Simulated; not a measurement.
# AgS2CrLiRhF6, PBE: a self-consistent calculation at fixed positions

Program: an electronic-structure code (development build), plane waves with its own PAW datasets. The cell is a stack of two films. It was generated, and needn't be a real material.

## Input

Lengths are in Å, energies in eV and positions fractional. Keys for the starting density, mixing and convergence are left out.

```yaml
crystal:
  lattice:
    - [4.212693, 0.003968, 0.003039]
    - [2.109782, 3.664203, 0.00058]
    - [0.008697, -0.003105, 12.242578]
  atoms:
    - { symbol: Ag, position: [0.140302, 0.959899, 0.069669] }
    - { symbol: S, position: [0.139677, 0.95017, 0.329068] }
    - { symbol: Cr, position: [0.492262, 0.267242, 0.258248] }
    - { symbol: S, position: [0.812812, 0.642114, 0.190882] }
    - { symbol: Li, position: [0.45775, 0.049925, 0.756541] }
    - { symbol: Rh, position: [0.103609, 0.686742, 0.474316] }
    - { symbol: F, position: [0.085177, 0.332597, 0.89417] }
    - { symbol: F, position: [0.480293, 0.694118, 0.901952] }
    - { symbol: F, position: [0.75418, 0.057533, 0.888041] }
    - { symbol: F, position: [0.769657, 0.725939, 0.613091] }
    - { symbol: F, position: [0.357776, 0.398452, 0.60805] }
    - { symbol: F, position: [0.129201, 0.019454, 0.614122] }
kpoints:
  mp_grid: { grid: [5, 5, 2], shift: [0.0, 0.5, 0.0] }
magnetization:
  spin_polarized: false
scf:
  occupations: { method: gaussian, width: 0.0104 }
  lower_state_search: "off"
hamiltonian:
  pseudopotentials: { kind: paw }
  xc: pbe
basis:
  ecutwfc: 420
```

## Result

- Free energy: -24218.0282 eV per cell, -2018.1690 eV per atom (its zero depends on the PAW datasets)
- Energy extrapolated to zero smearing: -24218.0270 eV per cell
- Valence electrons: 107
- k-points at the start of the run: 26
- Spin: not polarised

Electrons near each atom are the smooth valence density's integral over a sphere (radii in Å: Ag 1.40, S 1.32, Cr 1.40, Li 1.40, Rh 1.40, F 0.96). The spheres may overlap, only waves up to 11 Å⁻¹ are summed, and the values aren't ionic charges.

| Atom | Electrons |
|---|---|
| Ag 1 | 17.73 |
| S 2 | 5.46 |
| Cr 3 | 13.03 |
| S 4 | 5.21 |
| Li 5 | 2.63 |
| Rh 6 | 16.05 |
| F 7 | 6.44 |
| F 8 | 6.45 |
| F 9 | 6.45 |
| F 10 | 6.54 |
| F 11 | 6.57 |
| F 12 | 6.51 |

Long-wave Fourier components of the smooth valence density, as its integral over the cell times exp(-iG·r), in electrons:

| h k l | d, Å | Re | Im |
|---|---|---|---|
| 0 0 1 | 12.243 | -0.20 | -5.19 |
| 0 0 2 | 6.121 | 12.0 | -6.34 |
| 0 0 3 | 4.081 | -3.75 | 22.8 |
| 0 1 0 | 3.662 | 11.8 | 7.41 |
| 1 1 0 | 3.655 | 10.4 | 9.36 |
| 1 0 0 | 3.649 | 10.2 | -19.6 |
| 0 1 -1 | 3.509 | 17.6 | -6.86 |
| 0 1 1 | 3.508 | 11.9 | -10.8 |
| 1 1 1 | 3.503 | 13.0 | -30.7 |
| 1 1 -1 | 3.501 | -0.75 | -13.0 |
| 1 0 1 | 3.498 | -7.44 | 4.11 |
| 1 0 -1 | 3.495 | 2.15 | 2.71 |
| 0 1 -2 | 3.143 | -1.79 | 27.2 |
| 0 1 2 | 3.142 | 6.64 | 12.5 |

This state isn't known to be the ground state.
